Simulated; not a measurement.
# Sn4O4Yb12, a composed functional: a self-consistent calculation at fixed positions

Program: an electronic-structure code (development build), plane waves with its own PAW datasets. The cell is strained, with displaced atoms. It was generated, and needn't be a real material.

## Input

Lengths are in Å, energies in eV and positions fractional. Keys for the starting density, mixing and convergence are left out.

```yaml
crystal:
  lattice:
    - [9.722282, -0.135698, 0.208615]
    - [-0.135698, 9.958715, 0.100184]
    - [0.104307, 0.050092, 4.956569]
  atoms:
    - { symbol: Sn, position: [0.009296, 0.008206, 0.031899] }
    - { symbol: Sn, position: [0.014885, 0.484441, 0.99599] }
    - { symbol: Sn, position: [0.495128, 0.011657, 0.977949] }
    - { symbol: Sn, position: [0.498165, 0.48976, 0.018851] }
    - { symbol: O, position: [0.266626, 0.240225, 0.478708] }
    - { symbol: O, position: [0.249292, 0.745782, 0.529334] }
    - { symbol: O, position: [0.755876, 0.247157, 0.491778] }
    - { symbol: O, position: [0.750523, 0.740187, 0.521054] }
    - { symbol: Yb, position: [0.997814, 0.259795, 0.500756] }
    - { symbol: Yb, position: [0.021141, 0.748411, 0.527736] }
    - { symbol: Yb, position: [0.48993, 0.23427, 0.540385] }
    - { symbol: Yb, position: [0.491094, 0.777196, 0.522761] }
    - { symbol: Yb, position: [0.300703, 0.013631, 0.455896] }
    - { symbol: Yb, position: [0.235757, 0.494113, 0.514596] }
    - { symbol: Yb, position: [0.742668, 0.9798, 0.524878] }
    - { symbol: Yb, position: [0.743902, 0.496948, 0.517392] }
    - { symbol: Yb, position: [0.267629, 0.26516, 0.007556] }
    - { symbol: Yb, position: [0.231716, 0.726531, 0.004012] }
    - { symbol: Yb, position: [0.757516, 0.276967, 0.968202] }
    - { symbol: Yb, position: [0.740535, 0.750166, 0.022488] }
kpoints:
  mp_grid: { grid: [2, 2, 4], shift: [0.0, 0.5, 0.5] }
magnetization:
  spin_polarized: false
scf:
  occupations: { method: fermi_dirac, width: 0.1463 }
  lower_state_search: "off"
hamiltonian:
  pseudopotentials: { kind: paw }
  xc: { exchange: { b88: 0.22, rpbe: 0.78 }, correlation: vwn5 }
basis:
  ecutwfc: 420
```

## Result

- Free energy: -193431.7093 eV per cell, -9671.5855 eV per atom (its zero depends on the PAW datasets)
- Energy extrapolated to zero smearing: -193431.1458 eV per cell
- Valence electrons: 368
- k-points at the start of the run: 8
- Spin: not polarised

Electrons near each atom are the smooth valence density's integral over a sphere (radii in Å: Sn 1.40, O 0.95, Yb 1.40). The spheres may overlap, only waves up to 11 Å⁻¹ are summed, and the values aren't ionic charges.

| Atom | Electrons |
|---|---|
| Sn 1 | 12.27 |
| Sn 2 | 12.41 |
| Sn 3 | 12.43 |
| Sn 4 | 12.34 |
| O 5 | 5.74 |
| O 6 | 5.72 |
| O 7 | 5.67 |
| O 8 | 5.68 |
| Yb 9 | 22.11 |
| Yb 10 | 22.15 |
| Yb 11 | 22.24 |
| Yb 12 | 22.14 |
| Yb 13 | 22.20 |
| Yb 14 | 22.13 |
| Yb 15 | 22.09 |
| Yb 16 | 22.10 |
| Yb 17 | 22.15 |
| Yb 18 | 22.13 |
| Yb 19 | 22.11 |
| Yb 20 | 22.07 |

Long-wave Fourier components of the smooth valence density, as its integral over the cell times exp(-iG·r), in electrons:

| h k l | d, Å | Re | Im |
|---|---|---|---|
| 0 1 0 | 9.954 | -5.11 | -4.18 |
| 1 0 0 | 9.713 | -7.79 | -6.57 |
| 1 -1 0 | 7.052 | -14.2 | -1.43 |
| 1 1 0 | 6.856 | -19.1 | 5.25 |
| 0 2 0 | 4.977 | -55.1 | 12.7 |
| 0 0 1 | 4.952 | -56.3 | 12.1 |
| 2 0 0 | 4.856 | -53.1 | 3.50 |
| 1 0 1 | 4.491 | -4.95 | -3.76 |
| 1 -2 0 | 4.481 | 9.28 | 2.23 |
| 0 1 1 | 4.472 | -9.47 | -7.97 |
| 2 -1 0 | 4.414 | -5.59 | 20.8 |
| 0 1 -1 | 4.397 | -12.5 | 3.35 |
| 1 2 0 | 4.380 | -22.7 | 3.62 |
| 1 0 -1 | 4.337 | 15.8 | 4.78 |

This state isn't known to be the ground state.
